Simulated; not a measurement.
# Cu2Si2Sr, PBE: a self-consistent calculation at fixed positions

Program: an electronic-structure code (development build), plane waves with its own PAW datasets. The cell matches entry 7222656 of the Crystallography Open Database, at 0.980 times its volume per atom.

## Input

Lengths are in Å, energies in eV and positions fractional. Keys for the starting density, mixing and convergence are left out.

```yaml
crystal:
  lattice:
    - [0.0, 4.171649, 0.0]
    - [4.171649, 0.0, 0.0]
    - [2.085825, 2.085825, -4.966249]
  atoms:
    - { symbol: Cu, position: [0.75, 0.25, 0.5], spin: 1, spin_axis: [-0.08405, 0.7507, -0.65528] }
    - { symbol: Cu, position: [0.25, 0.75, 0.5], spin: 1, spin_axis: [0.84616, 0.48053, 0.23044] }
    - { symbol: Si, position: [0.379, 0.379, 0.242] }
    - { symbol: Si, position: [0.621, 0.621, 0.758] }
    - { symbol: Sr, position: [0.0, 0.0, 0.0] }
kpoints:
  mp_grid: { grid: [5, 5, 4], shift: [0.5, 0.5, 0.5] }
magnetization:
  noncollinear: true
  spin_orbit: false
scf:
  occupations: { method: fermi_dirac }
hamiltonian:
  pseudopotentials: { kind: paw }
  xc: pbe
basis:
  ecutwfc: 420
```

## Result

- Free energy: -18068.0017 eV per cell, -3613.6003 eV per atom (its zero depends on the PAW datasets)
- Energy extrapolated to zero smearing: -18067.9739 eV per cell
- Valence electrons: 56
- k-points at the start of the run: 30
- Spin: spinor wavefunctions, with every site's spin moment under 0.01 μB

Electrons near each atom are the smooth valence density's integral over a sphere (radii in Å: Cu 1.40, Si 1.40, Sr 1.40). The spheres may overlap, only waves up to 11 Å⁻¹ are summed, and the values aren't ionic charges.

| Atom | Electrons |
|---|---|
| Cu 1 | 18.73 |
| Cu 2 | 18.73 |
| Si 3 | 3.56 |
| Si 4 | 3.56 |
| Sr 5 | 8.18 |

Long-wave Fourier components of the smooth valence density, as its integral over the cell times exp(-iG·r), in electrons:

| h k l | d, Å | Re | Im |
|---|---|---|---|
| 0 0 1 | 4.966 | -26.6 | 0.00 |
| 0 1 1 | 3.846 | 3.28 | 0.00 |
| 1 0 1 | 3.846 | 3.28 | 0.00 |
| 0 1 0 | 3.846 | 3.29 | 0.00 |
| 1 0 0 | 3.846 | 3.29 | 0.00 |
| 1 1 1 | 2.950 | -22.3 | 0.00 |
| 1 -1 0 | 2.950 | -22.3 | 0.00 |
| 0 1 2 | 2.593 | 4.60 | 0.00 |
| 0 1 -1 | 2.593 | 4.60 | 0.00 |
| 1 0 2 | 2.593 | 4.60 | 0.00 |
| 1 0 -1 | 2.593 | 4.60 | 0.00 |
| 1 1 0 | 2.536 | 30.4 | 0.00 |
| 1 1 2 | 2.536 | 30.4 | 0.00 |
| 1 -1 1 | 2.536 | 30.4 | 0.00 |

This state isn't known to be the ground state.
